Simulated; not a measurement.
# Co2Pd4O6, r2SCAN: a self-consistent calculation at fixed positions

Program: an electronic-structure code (development build), plane waves with its own PAW datasets. The cell is a known structure type with other elements put in, then strained and with its atoms displaced. It was generated, and needn't be a real material.

## Input

Lengths are in Å, energies in eV and positions fractional. Keys for the starting density, mixing and convergence are left out.

```yaml
crystal:
  lattice:
    - [9.584748, -0.02312, -0.07176]
    - [-0.009781, 4.063374, -0.029287]
    - [-0.024392, -0.023532, 3.211707]
  atoms:
    - { symbol: Co, position: [0.244033, 0.239293, 0.333604] }
    - { symbol: Co, position: [0.748504, 0.759695, 0.654499] }
    - { symbol: Pd, position: [0.081783, 0.745661, 0.81658] }
    - { symbol: Pd, position: [0.41595, 0.747416, 0.796173] }
    - { symbol: Pd, position: [0.579366, 0.249133, 0.21089] }
    - { symbol: Pd, position: [0.918065, 0.256534, 0.20337] }
    - { symbol: O, position: [0.249535, 0.765568, 0.441142] }
    - { symbol: O, position: [0.746626, 0.250233, 0.572794] }
    - { symbol: O, position: [0.090837, 0.246598, 0.855897] }
    - { symbol: O, position: [0.408442, 0.249739, 0.865742] }
    - { symbol: O, position: [0.589816, 0.747716, 0.125369] }
    - { symbol: O, position: [0.907623, 0.757292, 0.146202] }
kpoints:
  mp_grid: { grid: [2, 5, 6], shift: [0.5, 0.0, 0.5] }
magnetization:
  spin_polarized: false
scf:
  occupations: { method: gaussian, width: 0.045 }
  lower_state_search: "off"
hamiltonian:
  pseudopotentials: { kind: paw }
  xc: r2scan
basis:
  ecutwfc: 500
```

## Result

- Free energy: -41604.4641 eV per cell, -3467.0387 eV per atom (its zero depends on the PAW datasets)
- Energy extrapolated to zero smearing: -41604.4573 eV per cell
- Valence electrons: 142
- k-points at the start of the run: 30
- Spin: not polarised

Electrons near each atom are the smooth valence density's integral over a sphere (radii in Å: Co 1.39, Pd 1.40, O 0.95). The spheres may overlap, only waves up to 11 Å⁻¹ are summed, and the values aren't ionic charges.

| Atom | Electrons |
|---|---|
| Co 1 | 16.51 |
| Co 2 | 16.48 |
| Pd 3 | 17.70 |
| Pd 4 | 17.81 |
| Pd 5 | 17.77 |
| Pd 6 | 17.66 |
| O 7 | 5.72 |
| O 8 | 5.71 |
| O 9 | 5.72 |
| O 10 | 5.72 |
| O 11 | 5.72 |
| O 12 | 5.71 |

Long-wave Fourier components of the smooth valence density, as its integral over the cell times exp(-iG·r), in electrons:

| h k l | d, Å | Re | Im |
|---|---|---|---|
| 1 0 0 | 9.584 | 0.30 | -0.42 |
| 2 0 0 | 4.792 | -0.59 | -1.08 |
| 0 1 0 | 4.063 | 1.48 | -0.02 |
| 1 -1 0 | 3.748 | 1.52 | -0.14 |
| 1 1 0 | 3.734 | -2.16 | -0.88 |
| 0 0 1 | 3.211 | 4.61 | -0.69 |
| 3 0 0 | 3.195 | -1.06 | -0.10 |
| 2 -1 0 | 3.107 | -1.58 | 0.31 |
| 2 1 0 | 3.091 | -3.33 | -0.87 |
| 1 0 -1 | 3.059 | -3.20 | -0.73 |
| 1 0 1 | 3.031 | 5.17 | -2.41 |
| 2 0 -1 | 2.687 | 31.1 | 0.64 |
| 2 0 1 | 2.649 | 29.8 | -0.59 |
| 0 1 -1 | 2.537 | 41.0 | 1.20 |

This state isn't known to be the ground state.
